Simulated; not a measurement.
# Si2Mg2O6, r2SCAN: a self-consistent calculation at fixed positions

Program: an electronic-structure code (development build), plane waves with its own PAW datasets. The cell matches entry 9000851 of the Crystallography Open Database, at 0.995 times its volume per atom.

## Input

Lengths are in Å, energies in eV and positions fractional. Keys for the starting density, mixing and convergence are left out.

```yaml
crystal:
  lattice:
    - [2.360301, 4.088156, 0.0]
    - [-2.360301, 4.088156, 0.0]
    - [0.0, -2.725437, 4.512245]
  atoms:
    - { symbol: Si, position: [0.15768, 0.15768, 0.47304] }
    - { symbol: Si, position: [0.84232, 0.84232, 0.52696] }
    - { symbol: Mg, position: [0.3597, 0.3597, 0.0791] }
    - { symbol: Mg, position: [0.6403, 0.6403, 0.9209] }
    - { symbol: O, position: [0.56217, 0.95547, 0.72231] }
    - { symbol: O, position: [0.20467, 0.56217, 0.72231] }
    - { symbol: O, position: [0.95547, 0.20467, 0.72231] }
    - { symbol: O, position: [0.43783, 0.04453, 0.27769] }
    - { symbol: O, position: [0.79533, 0.43783, 0.27769] }
    - { symbol: O, position: [0.04453, 0.79533, 0.27769] }
kpoints:
  mp_grid: { grid: [5, 5, 4], shift: [0.0, 0.0, 0.0] }
magnetization:
  spin_polarized: false
scf:
  occupations: { method: fermi_dirac }
  lower_state_search: "off"
hamiltonian:
  pseudopotentials: { kind: paw }
  xc: r2scan
basis:
  ecutwfc: 500
```

## Result

- Free energy: -8556.4344 eV per cell, -855.6434 eV per atom (its zero depends on the PAW datasets)
- Energy extrapolated to zero smearing: -8556.4344 eV per cell
- Valence electrons: 64
- k-points at the start of the run: 51
- Spin: not polarised

Electrons near each atom are the smooth valence density's integral over a sphere (radii in Å: Si 1.40, Mg 1.40, O 0.95). The spheres may overlap, only waves up to 11 Å⁻¹ are summed, and the values aren't ionic charges.

| Atom | Electrons |
|---|---|
| Si 1 | 6.29 |
| Si 2 | 6.29 |
| Mg 3 | 9.86 |
| Mg 4 | 9.86 |
| O 5 | 5.96 |
| O 6 | 5.96 |
| O 7 | 5.96 |
| O 8 | 5.96 |
| O 9 | 5.96 |
| O 10 | 5.96 |

Long-wave Fourier components of the smooth valence density, as its integral over the cell times exp(-iG·r), in electrons:

| h k l | d, Å | Re | Im |
|---|---|---|---|
| 0 0 1 | 4.512 | 4.89 | 0.00 |
| 0 1 0 | 3.914 | -4.94 | 0.00 |
| 1 0 0 | 3.914 | -4.94 | 0.00 |
| 1 1 -1 | 3.914 | -4.94 | 0.00 |
| 0 1 -1 | 3.499 | -7.39 | 0.00 |
| 1 1 0 | 3.499 | -7.39 | 0.00 |
| 1 0 -1 | 3.499 | -7.39 | 0.00 |
| 0 1 1 | 2.607 | -11.1 | 0.00 |
| 1 0 1 | 2.607 | -11.1 | 0.00 |
| 1 1 -2 | 2.607 | -11.1 | 0.00 |
| 1 2 -1 | 2.360 | 2.76 | 0.00 |
| 1 -1 0 | 2.360 | 2.76 | 0.00 |
| 2 1 -1 | 2.360 | 2.76 | 0.00 |
| 1 1 1 | 2.257 | 2.48 | 0.00 |

This state isn't known to be the ground state.
